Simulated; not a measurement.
# La2Bi4O8I2, LDA: a self-consistent calculation at fixed positions

Program: an electronic-structure code (development build), plane waves with its own PAW datasets. The cell is a slab in vacuum. It was generated, and needn't be a real material.

## Input

Lengths are in Å, energies in eV and positions fractional. Keys for the starting density, mixing and convergence are left out.

```yaml
crystal:
  lattice:
    - [3.890354, 0.0, 0.0]
    - [-0.015389, -3.884009, 0.0]
    - [0.0, 0.0, 33.13927421]
  atoms:
    - { symbol: La, position: [0.009344, 0.99091, 0.3232308] }
    - { symbol: La, position: [0.025681, 0.984354, 0.60970522] }
    - { symbol: Bi, position: [0.500833, 0.489788, 0.24855017] }
    - { symbol: Bi, position: [0.528557, 0.474768, 0.53448258] }
    - { symbol: Bi, position: [0.515818, 0.49443, 0.40126347] }
    - { symbol: Bi, position: [0.524436, 0.465313, 0.68387134] }
    - { symbol: O, position: [0.996655, 0.501116, 0.27998794] }
    - { symbol: O, position: [0.026933, 0.487987, 0.56579562] }
    - { symbol: O, position: [0.506621, 0.008393, 0.28179924] }
    - { symbol: O, position: [0.52045, 0.982263, 0.56448048] }
    - { symbol: O, position: [0.009653, 0.487191, 0.36838951] }
    - { symbol: O, position: [0.036091, 0.470001, 0.65305171] }
    - { symbol: O, position: [0.507459, 0.004024, 0.36870683] }
    - { symbol: O, position: [0.528996, 0.981833, 0.65257298] }
    - { symbol: I, position: [0.023039, 0.989628, 0.46643178] }
    - { symbol: I, position: [0.044121, 0.972434, 0.75144983] }
kpoints:
  mp_grid: { grid: [5, 5, 1], shift: [0.0, 0.0, 0.0] }
magnetization:
  spin_polarized: false
scf:
  occupations: { method: fermi_dirac }
hamiltonian:
  pseudopotentials: { kind: paw }
  xc: lda
basis:
  ecutwfc: 420
```

## Result

- Free energy: -79658.5610 eV per cell, -4978.6601 eV per atom (its zero depends on the PAW datasets)
- Energy extrapolated to zero smearing: -79658.5272 eV per cell
- Valence electrons: 164
- k-points at the start of the run: 13
- Spin: not polarised

Electrons near each atom are the smooth valence density's integral over a sphere (radii in Å: La 1.40, Bi 1.40, O 0.95, I 1.40). The spheres may overlap, only waves up to 11 Å⁻¹ are summed, and the values aren't ionic charges.

| Atom | Electrons |
|---|---|
| La 1 | 8.39 |
| La 2 | 8.40 |
| Bi 3 | 12.85 |
| Bi 4 | 12.85 |
| Bi 5 | 12.79 |
| Bi 6 | 12.84 |
| O 7 | 5.69 |
| O 8 | 5.70 |
| O 9 | 5.69 |
| O 10 | 5.70 |
| O 11 | 5.68 |
| O 12 | 5.71 |
| O 13 | 5.68 |
| O 14 | 5.71 |
| I 15 | 15.13 |
| I 16 | 15.00 |

Long-wave Fourier components of the smooth valence density, as the integral over the cell of the density times exp(-iG·r), in electrons:

| h k l | d, Å | Re | Im |
|---|---|---|---|
| 0 0 1 | 33.139 | -90.4 | -2.10 |
| 0 0 2 | 16.570 | -20.2 | -1.63 |
| 0 0 3 | 11.046 | 30.1 | 6.18 |
| 0 0 4 | 8.285 | 12.3 | -3.74 |
| 0 0 5 | 6.628 | -7.69 | -1.18 |
| 0 0 6 | 5.523 | -16.8 | -4.00 |
| 0 0 7 | 4.734 | 3.49 | 17.4 |
| 0 0 8 | 4.142 | 12.9 | -17.9 |
| 1 0 0 | 3.890 | -3.34 | -2.33 |
| 0 1 0 | 3.884 | -2.71 | -1.76 |
| 1 0 1 | 3.864 | 5.04 | 11.9 |
| 1 0 -1 | 3.864 | -0.28 | -12.4 |
| 0 1 1 | 3.858 | 1.04 | 14.3 |
| 0 1 -1 | 3.858 | 2.95 | -10.8 |

This state isn't known to be the ground state.
